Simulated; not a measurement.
# BaP2O8Cr, r2SCAN: a self-consistent calculation at fixed positions

Program: an electronic-structure code (development build), plane waves with its own PAW datasets. The cell is a known structure type with other elements put in, at an estimated volume. It was generated, and needn't be a real material.

## Input

Lengths are in Å, energies in eV and positions fractional. Keys for the starting density, mixing and convergence are left out.

```yaml
crystal:
  lattice:
    - [5.20634921, 0.0, 0.0]
    - [-2.6031741, 4.5088307, 0.0]
    - [0.0, 0.0, 7.80428209]
  atoms:
    - { symbol: Ba, position: [0.0, 0.0, 0.0] }
    - { symbol: P, position: [0.3333, 0.6667, 0.732] }
    - { symbol: P, position: [0.6667, 0.3333, 0.268] }
    - { symbol: O, position: [0.3333, 0.6667, 0.9298] }
    - { symbol: O, position: [0.6667, 0.3333, 0.0702] }
    - { symbol: Cr, position: [0.0, 0.0, 0.5] }
    - { symbol: O, position: [0.1745, 0.349, 0.6655] }
    - { symbol: O, position: [0.651, 0.8255, 0.6655] }
    - { symbol: O, position: [0.1745, 0.8255, 0.6655] }
    - { symbol: O, position: [0.349, 0.1745, 0.3345] }
    - { symbol: O, position: [0.8255, 0.651, 0.3345] }
    - { symbol: O, position: [0.8255, 0.1745, 0.3345] }
kpoints:
  mp_grid: { grid: [4, 4, 3], shift: [0.0, 0.0, 0.5] }
magnetization:
  spin_polarized: false
scf:
  occupations: { method: fermi_dirac }
  lower_state_search: "off"
hamiltonian:
  pseudopotentials: { kind: paw }
  xc: r2scan
basis:
  ecutwfc: 500
```

## Result

- Free energy: -15421.7919 eV per cell, -1285.1493 eV per atom (its zero depends on the PAW datasets)
- Energy extrapolated to zero smearing: -15421.6735 eV per cell
- Valence electrons: 82
- k-points at the start of the run: 17
- Spin: not polarised

Electrons near each atom are the smooth valence density's integral over a sphere (radii in Å: Ba 1.40, P 1.39, O 0.95, Cr 1.40). The spheres may overlap, only waves up to 11 Å⁻¹ are summed, and the values aren't ionic charges.

| Atom | Electrons |
|---|---|
| Ba 1 | 7.25 |
| P 2 | 9.95 |
| P 3 | 9.95 |
| O 4 | 5.85 |
| O 5 | 5.85 |
| Cr 6 | 13.35 |
| O 7 | 5.91 |
| O 8 | 5.91 |
| O 9 | 5.91 |
| O 10 | 5.91 |
| O 11 | 5.91 |
| O 12 | 5.91 |

Long-wave Fourier components of the smooth valence density, as its integral over the cell times exp(-iG·r), in electrons:

| h k l | d, Å | Re | Im |
|---|---|---|---|
| 0 0 1 | 7.804 | -12.7 | 0.00 |
| 0 1 0 | 4.509 | 12.2 | 0.00 |
| 1 0 0 | 4.509 | 12.2 | 0.00 |
| 1 -1 0 | 4.509 | 12.2 | 0.00 |
| 0 1 1 | 3.904 | -28.0 | 0.00 |
| 0 1 -1 | 3.904 | 4.80 | 0.00 |
| 1 0 1 | 3.904 | 4.80 | 0.00 |
| 1 0 -1 | 3.904 | -28.0 | 0.00 |
| 1 -1 1 | 3.904 | -28.0 | 0.00 |
| 1 -1 -1 | 3.904 | 4.79 | 0.00 |
| 0 0 2 | 3.902 | 2.52 | 0.00 |
| 0 1 2 | 2.951 | 11.3 | 0.00 |
| 0 1 -2 | 2.951 | 7.36 | 0.00 |
| 1 0 2 | 2.951 | 7.36 | 0.00 |

This state isn't known to be the ground state.
